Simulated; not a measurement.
# F2Sn3O2, RPBE: a self-consistent calculation at fixed positions

Program: an electronic-structure code (development build), plane waves with its own PAW datasets. The system is an isolated atom, molecule or cluster in a periodic box.

## Input

Lengths are in Å, energies in eV and positions fractional. Keys for the starting density, mixing and convergence are left out.

```yaml
crystal:
  lattice:
    - [20.448183, 0.0, 0.0]
    - [0.0, 20.448183, 0.0]
    - [0.0, 0.0, 20.448183]
  atoms:
    - { symbol: F, position: [0.5, 0.5, 0.5] }
    - { symbol: Sn, position: [0.555082713, 0.568911377, 0.448897522] }
    - { symbol: O, position: [0.486998485, 0.568911377, 0.379730689] }
    - { symbol: Sn, position: [0.445688852, 0.490529498, 0.332533369] }
    - { symbol: F, position: [0.5, 0.637822753, 0.5] }
    - { symbol: Sn, position: [0.445688852, 0.647293255, 0.332533369] }
    - { symbol: O, position: [0.40437922, 0.568911377, 0.28533605] }
kpoints:
  mp_grid: { grid: [1, 1, 1], shift: [0.0, 0.0, 0.0] }
magnetization:
  spin_polarized: false
scf:
  occupations: { method: gaussian, width: 0.0827 }
  lower_state_search: "off"
hamiltonian:
  pseudopotentials: { kind: paw }
  xc: rpbe
basis:
  ecutwfc: 420
```

## Result

- Free energy: -20856.7399 eV per cell, -2979.5343 eV per atom (its zero depends on the PAW datasets)
- Energy extrapolated to zero smearing: -20856.7399 eV per cell
- Valence electrons: 68
- k-points at the start of the run: 1
- Spin: not polarised

Electrons near each atom are the smooth valence density's integral over a sphere (radii in Å: F 0.96, Sn 1.40, O 0.95). The spheres may overlap, only waves up to 11 Å⁻¹ are summed, and the values aren't ionic charges.

| Atom | Electrons |
|---|---|
| F 1 | 6.66 |
| Sn 2 | 12.37 |
| O 3 | 5.80 |
| Sn 4 | 12.22 |
| F 5 | 6.66 |
| Sn 6 | 12.22 |
| O 7 | 5.63 |

Long-wave Fourier components of the smooth valence density, as its integral over the cell times exp(-iG·r), in electrons:

| h k l | d, Å | Re | Im |
|---|---|---|---|
| 0 0 1 | 20.448 | -46.5 | -37.8 |
| 0 1 0 | 20.448 | -56.9 | 26.3 |
| 1 0 0 | 20.448 | -63.7 | -8.39 |
| 0 1 1 | 14.459 | 53.6 | 13.3 |
| 0 1 -1 | 14.459 | 24.6 | -49.5 |
| 1 0 1 | 14.459 | 34.2 | 35.8 |
| 1 0 -1 | 14.459 | 54.2 | -33.5 |
| 1 1 0 | 14.459 | 56.4 | -18.1 |
| 1 -1 0 | 14.459 | 50.3 | 31.2 |
| 1 1 1 | 11.806 | -42.6 | -15.9 |
| 1 1 -1 | 11.806 | -32.3 | 49.1 |
| 1 -1 1 | 11.806 | -15.4 | -42.8 |
| 1 -1 -1 | 11.806 | -58.4 | 7.24 |
| 0 0 2 | 10.224 | 6.43 | 38.4 |

This state isn't known to be the ground state.
